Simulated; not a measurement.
# Sm2S2, PBE +U: a self-consistent calculation at fixed positions

Program: an electronic-structure code (development build), plane waves with its own PAW datasets. The cell matches entry 1537773 of the Crystallography Open Database, at 0.994 times its volume per atom.

## Input

Lengths are in Å, energies in eV and positions fractional. Keys for the starting density, mixing and convergence are left out.

```yaml
crystal:
  lattice:
    - [2.84434879, 5.68869758, 2.84434879]
    - [2.84434879, 0.0, 2.84434879]
    - [-2.84434879, 0.0, 2.84434879]
  atoms:
    - { symbol: Sm, position: [0.0, 0.5, 0.5], spin: 5.0 }
    - { symbol: Sm, position: [0.5, 0.5, 0.0], spin: 5.0 }
    - { symbol: S, position: [0.0, 0.0, 0.0] }
    - { symbol: S, position: [0.5, 0.0, 0.5] }
kpoints:
  mp_grid: { grid: [3, 6, 5], shift: [0.0, 0.0, 0.0] }
magnetization:
  spin_polarized: true
scf:
  occupations: { method: fermi_dirac }
hamiltonian:
  pseudopotentials: { kind: paw }
  xc: pbe
  hubbard:
    projectors: all-electron-ortho-atomic
    sites: [{ species: Sm, l: f, u_eff: 6.32 }]
basis:
  ecutwfc: 420
```

## Result

- Free energy: -18300.1298 eV per cell, -4575.0325 eV per atom (its zero depends on the PAW datasets)
- Energy extrapolated to zero smearing: -18300.1221 eV per cell
- Valence electrons: 44
- k-points at the start of the run: 46 (the crystal's symmetry wasn't imposed)
- Spin: collinear
- Total spin moment of the cell: about 12.0 μB

Electrons near each atom are the smooth valence density's integral over a sphere (radii in Å: Sm 1.40, S 1.32). The spheres may overlap, only waves up to 11 Å⁻¹ are summed, and the values aren't ionic charges. The spin moments are the program's own, from other spheres that don't overlap.

| Atom | Electrons | Spin moment, μB |
|---|---|---|
| Sm 1 | 13.92 | 5.79 |
| Sm 2 | 13.92 | 5.79 |
| S 3 | 5.49 | -0.06 |
| S 4 | 5.49 | -0.06 |

Long-wave Fourier components of the smooth valence density, as its integral over the cell times exp(-iG·r), in electrons:

| h k l | d, Å | Re | Im |
|---|---|---|---|
| 0 1 0 | 3.284 | -13.0 | 0.00 |
| 1 0 -1 | 3.284 | -13.0 | 0.00 |
| 1 0 1 | 3.284 | -13.0 | 0.00 |
| 2 1 0 | 3.284 | -13.0 | 0.00 |
| 1 1 1 | 2.844 | 21.8 | 0.00 |
| 2 0 0 | 2.844 | 21.8 | 0.00 |
| 1 1 -1 | 2.844 | 21.8 | 0.00 |
| 1 -1 1 | 2.011 | 12.2 | 0.00 |
| 1 -1 -1 | 2.011 | 12.2 | 0.00 |
| 3 1 1 | 2.011 | 12.2 | 0.00 |
| 3 1 -1 | 2.011 | 12.2 | 0.00 |
| 0 0 2 | 2.011 | 12.3 | 0.00 |
| 2 2 0 | 2.011 | 12.2 | 0.00 |
| 1 0 -2 | 1.896 | -0.05 | 0.00 |

This state isn't known to be the ground state. An open f shell has many self-consistent states, and a run often ends in a higher one.
